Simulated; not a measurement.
# Ru2F6, PBE +U with spin-orbit coupling: a self-consistent calculation at fixed positions

Program: an electronic-structure code (development build), plane waves with its own PAW datasets. The cell is strained, with displaced atoms. It was generated, and needn't be a real material.

## Input

Lengths are in Å, energies in eV and positions fractional. Keys for the starting density, mixing and convergence are left out.

```yaml
crystal:
  lattice:
    - [0.181512, -2.779198, 3.977479]
    - [2.345378, -1.716397, -3.951026]
    - [3.302036, 1.538315, 4.068875]
  atoms:
    - { symbol: Ru, position: [0.952988, 0.935528, 0.984411], spin: 2, spin_axis: [0.03738, -0.57237, 0.81915] }
    - { symbol: Ru, position: [0.556347, 0.544051, 0.478168], spin: 2, spin_axis: [0.03738, -0.57237, 0.81915] }
    - { symbol: F, position: [0.375066, 0.878588, 0.7594] }
    - { symbol: F, position: [0.097005, 0.27098, 0.756174] }
    - { symbol: F, position: [0.784544, 0.595245, 0.703765] }
    - { symbol: F, position: [0.587451, 0.115918, 0.24323] }
    - { symbol: F, position: [0.945073, 0.715218, 0.227029] }
    - { symbol: F, position: [0.250044, 0.423201, 0.266243] }
kpoints:
  mp_grid: { grid: [5, 4, 4], shift: [0.5, 0.5, 0.0] }
magnetization:
  noncollinear: true
  spin_orbit: true
scf:
  occupations: { method: fermi_dirac, width: 0.0182 }
hamiltonian:
  pseudopotentials: { kind: paw_fr }
  xc: pbe
  hubbard:
    projectors: all-electron-ortho-atomic
    sites: [{ species: Ru, l: d, u: 2.1, j: 0.44 }]
basis:
  ecutwfc: 420
```

## Result

- Free energy: -16602.4944 eV per cell, -2075.3118 eV per atom (its zero depends on the PAW datasets)
- Energy extrapolated to zero smearing: -16602.4944 eV per cell
- Valence electrons: 74
- k-points at the start of the run: 80
- Spin: spinor wavefunctions
- Total spin moment of the cell: about (0.3, 0.1, -0.1) μB

Electrons near each atom are the smooth valence density's integral over a sphere (radii in Å: Ru 1.40, F 0.96). The spheres may overlap, only waves up to 11 Å⁻¹ are summed, and the values aren't ionic charges. The spin moments are the program's own, under a smooth weight round each atom that overlaps its neighbours', so an atom can show some of a neighbour's spin and they needn't add up to the total.

| Atom | Electrons | Spin moment (x, y, z), μB |
|---|---|---|
| Ru 1 | 15.25 | 0.09, 0.22, 0.01 |
| Ru 2 | 15.70 | 0.10, -0.10, -0.07 |
| F 3 | 6.79 | 0.03, 0.01, 0.02 |
| F 4 | 6.66 | 0.01, -0.01, -0.02 |
| F 5 | 6.79 | 0.02, 0.03, 0.00 |
| F 6 | 6.74 | 0.03, 0.01, 0.02 |
| F 7 | 6.81 | 0.04, -0.04, -0.04 |
| F 8 | 6.66 | -0.01, 0.00, -0.02 |

Eigenvalues of the Hubbard occupation matrices (spin and orbital together):

- Ru 1 4d: 0.18 0.27 0.29 0.30 0.31 0.97 0.98 0.98 0.98 0.99
- Ru 2 4d: 0.19 0.29 0.30 0.30 0.31 0.95 0.96 0.97 0.97 0.98

Long-wave Fourier components of the smooth valence density, as its integral over the cell times exp(-iG·r), in electrons:

| h k l | d, Å | Re | Im |
|---|---|---|---|
| 0 0 1 | 4.657 | -0.62 | -0.67 |
| 0 1 0 | 4.256 | -4.22 | 8.50 |
| 1 0 0 | 4.072 | 2.75 | 4.61 |
| 1 -1 1 | 3.989 | -2.83 | 0.84 |
| 1 0 1 | 3.808 | 22.6 | 2.41 |
| 0 1 -1 | 3.636 | 24.8 | -2.02 |
| 1 -1 0 | 3.538 | 18.0 | -3.92 |
| 0 1 1 | 2.806 | 16.5 | 3.86 |
| 1 -1 2 | 2.692 | 14.7 | 2.53 |
| 1 0 -1 | 2.636 | 14.8 | -4.44 |
| 1 1 0 | 2.572 | -0.56 | 1.76 |
| 1 -2 1 | 2.446 | 1.27 | -1.20 |
| 1 0 2 | 2.427 | 2.31 | 5.47 |
| 2 -1 1 | 2.421 | -0.66 | 0.74 |

This state isn't known to be the ground state.
